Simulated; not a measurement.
# N4Th3, PBE: a self-consistent calculation at fixed positions

Program: an electronic-structure code (development build), plane waves with its own PAW datasets. The cell is strained, with displaced atoms. It was generated, and needn't be a real material.

## Input

Lengths are in Å, energies in eV and positions fractional. Keys for the starting density, mixing and convergence are left out.

```yaml
crystal:
  lattice:
    - [3.916803, 0.008774, 0.01402]
    - [-1.950803, 3.36618, -0.06738]
    - [0.027967, -2.411285, 9.267109]
  atoms:
    - { symbol: "N", position: [0.361886, 0.762182, 0.119457] }
    - { symbol: "N", position: [0.605024, 0.22232, 0.865332] }
    - { symbol: Th, position: [0.946265, 0.941619, 0.991122] }
    - { symbol: Th, position: [0.241474, 0.463086, 0.653089] }
    - { symbol: Th, position: [0.7352, 0.54606, 0.32024] }
    - { symbol: "N", position: [0.15112, 0.283015, 0.398512] }
    - { symbol: "N", position: [0.866355, 0.741634, 0.615499] }
kpoints:
  mp_grid: { grid: [5, 6, 2], shift: [0.5, 0.0, 0.5] }
magnetization:
  spin_polarized: false
scf:
  occupations: { method: fermi_dirac, width: 0.0173 }
  lower_state_search: "off"
hamiltonian:
  pseudopotentials: { kind: paw }
  xc: pbe
basis:
  ecutwfc: 420
```

## Result

- Free energy: -41247.5430 eV per cell, -5892.5061 eV per atom (its zero depends on the PAW datasets)
- Energy extrapolated to zero smearing: -41247.5430 eV per cell
- Valence electrons: 56
- k-points at the start of the run: 30
- Spin: not polarised

Electrons near each atom are the smooth valence density's integral over a sphere (radii in Å: N 1.02, Th 1.40). The spheres may overlap, only waves up to 11 Å⁻¹ are summed, and the values aren't ionic charges.

| Atom | Electrons |
|---|---|
| N 1 | 4.75 |
| N 2 | 4.74 |
| Th 3 | 8.61 |
| Th 4 | 8.82 |
| Th 5 | 8.66 |
| N 6 | 5.00 |
| N 7 | 5.01 |

Long-wave Fourier components of the smooth valence density, as its integral over the cell times exp(-iG·r), in electrons:

| h k l | d, Å | Re | Im |
|---|---|---|---|
| 0 0 1 | 9.222 | -0.77 | 0.42 |
| 0 0 2 | 4.611 | 1.73 | -0.61 |
| 1 0 0 | 3.363 | 3.66 | 0.71 |
| 0 1 -1 | 3.359 | 7.89 | 1.03 |
| 1 -1 0 | 3.345 | 6.79 | -0.07 |
| 1 0 -1 | 3.304 | -3.56 | 1.39 |
| 1 -1 1 | 3.301 | -5.63 | -1.61 |
| 0 1 0 | 3.247 | -4.62 | 1.98 |
| 0 0 3 | 3.074 | 10.1 | 1.58 |
| 0 1 -2 | 3.072 | -4.89 | 0.17 |
| 1 0 1 | 3.032 | -3.53 | 2.26 |
| 1 -1 -1 | 3.008 | -4.82 | -0.77 |
| 1 -1 2 | 2.916 | 9.14 | 2.56 |
| 1 0 -2 | 2.908 | 10.4 | 0.17 |

This state isn't known to be the ground state.
